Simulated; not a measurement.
# Fe2Ge2, r2SCAN: a self-consistent calculation at fixed positions

Program: an electronic-structure code (development build), plane waves with its own PAW datasets. The cell is a known structure type with other elements put in, then strained and with its atoms displaced. It was generated, and needn't be a real material.

## Input

Lengths are in Å, energies in eV and positions fractional. Keys for the starting density, mixing and convergence are left out.

```yaml
crystal:
  lattice:
    - [1.829698, 3.15536, -0.042015]
    - [-1.77452, 3.123503, -0.072767]
    - [0.040683, -0.087671, 4.836198]
  atoms:
    - { symbol: Fe, position: [0.04104, 0.976155, 0.009451] }
    - { symbol: Fe, position: [0.985984, 0.032512, 0.499787] }
    - { symbol: Ge, position: [0.352488, 0.279534, 0.215184] }
    - { symbol: Ge, position: [0.660729, 0.651356, 0.742333] }
kpoints:
  mp_grid: { grid: [6, 6, 4], shift: [0.5, 0.0, 0.0] }
magnetization:
  spin_polarized: false
scf:
  occupations: { method: fermi_dirac, width: 0.0212 }
  lower_state_search: "off"
hamiltonian:
  pseudopotentials: { kind: paw }
  xc: r2scan
basis:
  ecutwfc: 500
```

## Result

- Free energy: -17575.3541 eV per cell, -4393.8385 eV per atom (its zero depends on the PAW datasets)
- Energy extrapolated to zero smearing: -17575.3501 eV per cell
- Valence electrons: 60
- k-points at the start of the run: 72
- Spin: not polarised

Electrons near each atom are the smooth valence density's integral over a sphere (radii in Å: Fe 1.40, Ge 1.40). The spheres may overlap, only waves up to 11 Å⁻¹ are summed, and the values aren't ionic charges.

| Atom | Electrons |
|---|---|
| Fe 1 | 16.43 |
| Fe 2 | 16.22 |
| Ge 3 | 13.47 |
| Ge 4 | 13.38 |

Long-wave Fourier components of the smooth valence density, as its integral over the cell times exp(-iG·r), in electrons:

| h k l | d, Å | Re | Im |
|---|---|---|---|
| 0 0 1 | 4.833 | 1.98 | -0.58 |
| 1 0 0 | 3.150 | 11.9 | -1.52 |
| 1 1 0 | 3.138 | 13.0 | -4.56 |
| 0 1 0 | 3.101 | 15.5 | -2.35 |
| 1 1 -1 | 2.677 | -15.9 | 0.06 |
| 0 1 -1 | 2.650 | 15.8 | 5.75 |
| 1 0 -1 | 2.643 | 13.4 | -5.49 |
| 1 0 1 | 2.635 | -15.9 | -5.76 |
| 1 1 1 | 2.589 | 13.3 | 3.73 |
| 0 1 1 | 2.571 | -15.4 | -2.68 |
| 0 0 2 | 2.417 | 3.65 | -5.62 |
| 1 1 -2 | 1.949 | 21.7 | -1.40 |
| 0 1 -2 | 1.937 | 23.5 | 0.05 |
| 1 0 -2 | 1.920 | 25.3 | -3.37 |

This state isn't known to be the ground state.
